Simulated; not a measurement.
# Ir6Ru2B8, r2SCAN: a self-consistent calculation at fixed positions

Program: an electronic-structure code (development build), plane waves with its own PAW datasets. The cell is a known structure type with other elements put in, then strained and with its atoms displaced. It was generated, and needn't be a real material.

## Input

Lengths are in Å, energies in eV and positions fractional. Keys for the starting density, mixing and convergence are left out.

```yaml
crystal:
  lattice:
    - [7.415845, -0.026771, 0.004277]
    - [-3.731107, 6.341341, 0.015773]
    - [0.001976, 0.009555, 3.288516]
  atoms:
    - { symbol: Ir, position: [0.056102, 0.326814, 0.225365] }
    - { symbol: Ir, position: [0.761088, 0.068856, 0.711089] }
    - { symbol: Ir, position: [0.661674, 0.74331, 0.261901] }
    - { symbol: Ir, position: [0.932604, 0.663672, 0.765009] }
    - { symbol: Ir, position: [0.26324, 0.94977, 0.254389] }
    - { symbol: Ir, position: [0.320916, 0.257308, 0.725487] }
    - { symbol: Ru, position: [0.339244, 0.667093, 0.752443] }
    - { symbol: Ru, position: [0.675506, 0.332169, 0.288401] }
    - { symbol: B, position: [0.010746, 0.996595, 0.976926] }
    - { symbol: B, position: [0.996346, 0.00022, 0.45408] }
    - { symbol: B, position: [0.382271, 0.429874, 0.240042] }
    - { symbol: B, position: [0.958367, 0.401326, 0.783179] }
    - { symbol: B, position: [0.563424, 0.96132, 0.241299] }
    - { symbol: B, position: [0.621396, 0.578332, 0.810111] }
    - { symbol: B, position: [0.060464, 0.615191, 0.270879] }
    - { symbol: B, position: [0.449418, 0.057586, 0.736128] }
kpoints:
  mp_grid: { grid: [3, 3, 6], shift: [0.5, 0.5, 0.5] }
magnetization:
  spin_polarized: false
scf:
  occupations: { method: gaussian, width: 0.2027 }
  lower_state_search: "off"
hamiltonian:
  pseudopotentials: { kind: paw }
  xc: r2scan
basis:
  ecutwfc: 500
```

## Result

- Free energy: -84722.8156 eV per cell, -5295.1760 eV per atom (its zero depends on the PAW datasets)
- Energy extrapolated to zero smearing: -84722.7242 eV per cell
- Valence electrons: 158
- k-points at the start of the run: 27
- Spin: not polarised

Electrons near each atom are the smooth valence density's integral over a sphere (radii in Å: Ir 1.40, Ru 1.40, B 1.15). The spheres may overlap, only waves up to 11 Å⁻¹ are summed, and the values aren't ionic charges.

| Atom | Electrons |
|---|---|
| Ir 1 | 16.98 |
| Ir 2 | 16.86 |
| Ir 3 | 16.94 |
| Ir 4 | 16.86 |
| Ir 5 | 16.82 |
| Ir 6 | 16.87 |
| Ru 7 | 15.29 |
| Ru 8 | 15.32 |
| B 9 | 3.52 |
| B 10 | 3.56 |
| B 11 | 3.58 |
| B 12 | 3.90 |
| B 13 | 3.47 |
| B 14 | 3.68 |
| B 15 | 3.57 |
| B 16 | 3.46 |

Long-wave Fourier components of the smooth valence density, as its integral over the cell times exp(-iG·r), in electrons:

| h k l | d, Å | Re | Im |
|---|---|---|---|
| 1 -1 0 | 6.419 | -1.38 | 2.28 |
| 1 0 0 | 6.378 | 0.61 | 0.71 |
| 0 1 0 | 6.328 | -0.87 | -2.01 |
| 2 -1 0 | 3.708 | -12.3 | -2.02 |
| 1 -2 0 | 3.678 | -3.10 | -1.17 |
| 1 1 0 | 3.655 | -8.17 | -3.93 |
| 0 0 1 | 3.288 | -4.26 | -0.40 |
| 2 -2 0 | 3.209 | -24.1 | 2.61 |
| 2 0 0 | 3.189 | -19.8 | 3.45 |
| 0 2 0 | 3.164 | -18.9 | -2.83 |
| 1 -1 -1 | 2.929 | 4.99 | -0.42 |
| 1 0 1 | 2.928 | 8.98 | -2.01 |
| 0 1 1 | 2.925 | -8.48 | 1.58 |
| 1 -1 1 | 2.925 | -4.24 | 2.25 |

This state isn't known to be the ground state.
